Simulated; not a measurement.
# Tl4Ga4Se8, r2SCAN: a self-consistent calculation at fixed positions

Program: an electronic-structure code (development build), plane waves with its own PAW datasets. The cell is a slab in vacuum. It was generated, and needn't be a real material.

## Input

Lengths are in Å, energies in eV and positions fractional. Keys for the starting density, mixing and convergence are left out.

```yaml
crystal:
  lattice:
    - [6.392556, 0.0, 0.0]
    - [3.055278, 5.771721, 0.0]
    - [0.0, 0.0, 26.46569049]
  atoms:
    - { symbol: Tl, position: [0.903358, 0.033852, 0.43626526] }
    - { symbol: Tl, position: [0.441138, 0.026933, 0.6413836] }
    - { symbol: Tl, position: [0.433596, 0.020198, 0.42375716] }
    - { symbol: Tl, position: [0.912351, 0.062497, 0.6397776] }
    - { symbol: Ga, position: [0.636954, 0.513588, 0.32309372] }
    - { symbol: Ga, position: [0.175665, 0.545373, 0.54046048] }
    - { symbol: Ga, position: [0.214706, 0.469625, 0.32680066] }
    - { symbol: Ga, position: [0.650479, 0.559943, 0.54336574] }
    - { symbol: Se, position: [0.449917, 0.506733, 0.38740141] }
    - { symbol: Se, position: [0.904105, 0.537626, 0.60599337] }
    - { symbol: Se, position: [0.062611, 0.185416, 0.33187048] }
    - { symbol: Se, position: [0.57527, 0.230892, 0.54271741] }
    - { symbol: Se, position: [0.922155, 0.524676, 0.47700589] }
    - { symbol: Se, position: [0.40335, 0.599903, 0.67882946] }
    - { symbol: Se, position: [0.72742, 0.814434, 0.32117054] }
    - { symbol: Se, position: [0.273334, 0.880255, 0.53735045] }
kpoints:
  mp_grid: { grid: [3, 3, 1], shift: [0.5, 0.5, 0.0] }
magnetization:
  spin_polarized: false
scf:
  occupations: { method: fermi_dirac }
  lower_state_search: "off"
hamiltonian:
  pseudopotentials: { kind: paw }
  xc: r2scan
efield:
  axis: 3
  dipole_correction: true
  amplitude: 0.077
basis:
  ecutwfc: 500
```

## Result

- Free energy: -104824.6333 eV per cell, -6551.5396 eV per atom (its zero depends on the PAW datasets)
- Energy extrapolated to zero smearing: -104824.4788 eV per cell
- Valence electrons: 232
- k-points at the start of the run: 5
- Spin: not polarised

Electrons near each atom are the smooth valence density's integral over a sphere (radii in Å: Tl 1.40, Ga 1.40, Se 1.40). The spheres may overlap, only waves up to 11 Å⁻¹ are summed, and the values aren't ionic charges.

| Atom | Electrons |
|---|---|
| Tl 1 | 11.15 |
| Tl 2 | 11.18 |
| Tl 3 | 11.18 |
| Tl 4 | 11.16 |
| Ga 5 | 12.37 |
| Ga 6 | 12.10 |
| Ga 7 | 11.90 |
| Ga 8 | 12.36 |
| Se 9 | 15.36 |
| Se 10 | 15.12 |
| Se 11 | 14.99 |
| Se 12 | 15.11 |
| Se 13 | 15.10 |
| Se 14 | 14.73 |
| Se 15 | 14.97 |
| Se 16 | 15.07 |

Long-wave Fourier components of the smooth valence density, as the integral over the cell of the density times exp(-iG·r), in electrons:

| h k l | d, Å | Re | Im |
|---|---|---|---|
| 0 0 1 | 26.466 | -169 | -16.1 |
| 0 0 2 | 13.233 | 38.8 | 5.45 |
| 0 0 3 | 8.822 | 45.1 | 25.4 |
| 0 0 4 | 6.616 | -32.4 | -44.6 |
| 0 1 0 | 5.772 | -33.5 | 7.05 |
| 1 0 0 | 5.650 | -12.8 | 3.30 |
| 0 1 1 | 5.639 | 16.1 | 2.60 |
| 0 1 -1 | 5.639 | 30.1 | -9.77 |
| 1 1 0 | 5.534 | 3.11 | -13.1 |
| 1 0 1 | 5.525 | 13.9 | -8.26 |
| 1 0 -1 | 5.525 | -0.16 | 2.94 |
| 1 1 1 | 5.417 | -4.15 | 20.2 |
| 1 1 -1 | 5.417 | 1.84 | -4.35 |
| 0 0 5 | 5.293 | -25.6 | 33.2 |

This state isn't known to be the ground state.
